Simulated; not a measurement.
# InNa2, PBE: a self-consistent calculation at fixed positions

Program: an electronic-structure code (development build), plane waves with its own PAW datasets. The cell is a crystal's, with a point defect. It was generated, and needn't be a real material.

## Input

Lengths are in Å, energies in eV and positions fractional. Keys for the starting density, mixing and convergence are left out.

```yaml
crystal:
  lattice:
    - [0.142647, 3.60958, 3.783571]
    - [3.650625, 0.098851, 3.827367]
    - [3.718154, 3.720905, 0.031322]
  atoms:
    - { symbol: In, position: [0.548223, 0.409138, 0.553707] }
    - { symbol: Na, position: [0.026814, 0.958256, 0.987497] }
    - { symbol: Na, position: [0.250181, 0.242369, 0.277481] }
kpoints:
  mp_grid: { grid: [5, 4, 4], shift: [0.5, 0.5, 0.5] }
magnetization:
  spin_polarized: false
scf:
  occupations: { method: fermi_dirac }
  lower_state_search: "off"
hamiltonian:
  pseudopotentials: { kind: paw }
  xc: pbe
basis:
  ecutwfc: 420
```

## Result

- Free energy: -8570.1279 eV per cell, -2856.7093 eV per atom (its zero depends on the PAW datasets)
- Energy extrapolated to zero smearing: -8570.0931 eV per cell
- Valence electrons: 31
- k-points at the start of the run: 40
- Spin: not polarised

Electrons near each atom are the smooth valence density's integral over a sphere (radii in Å: In 1.40, Na 1.40). The spheres may overlap, only waves up to 11 Å⁻¹ are summed, and the values aren't ionic charges.

| Atom | Electrons |
|---|---|
| In 1 | 11.35 |
| Na 2 | 8.24 |
| Na 3 | 8.34 |

Long-wave Fourier components of the smooth valence density, as its integral over the cell times exp(-iG·r), in electrons:

| h k l | d, Å | Re | Im |
|---|---|---|---|
| 1 1 1 | 4.345 | -1.40 | 9.37 |
| 0 0 1 | 4.297 | -2.96 | -3.53 |
| 0 1 0 | 4.184 | -0.54 | -10.6 |
| 1 0 0 | 4.120 | -1.74 | -5.75 |
| 1 1 0 | 3.789 | 8.60 | 2.70 |
| 1 0 1 | 3.611 | 6.98 | -4.58 |
| 0 1 1 | 3.608 | 8.03 | 5.25 |
| 1 2 1 | 2.640 | 17.8 | 5.36 |
| 1 1 2 | 2.630 | 18.1 | -2.90 |
| 0 1 -1 | 2.620 | 16.3 | 7.74 |
| 2 1 1 | 2.609 | 18.5 | -3.16 |
| 1 0 -1 | 2.587 | 18.6 | -0.24 |
| 1 -1 0 | 2.481 | 15.6 | -7.64 |
| 2 2 1 | 2.288 | -0.40 | -5.36 |

This state isn't known to be the ground state.
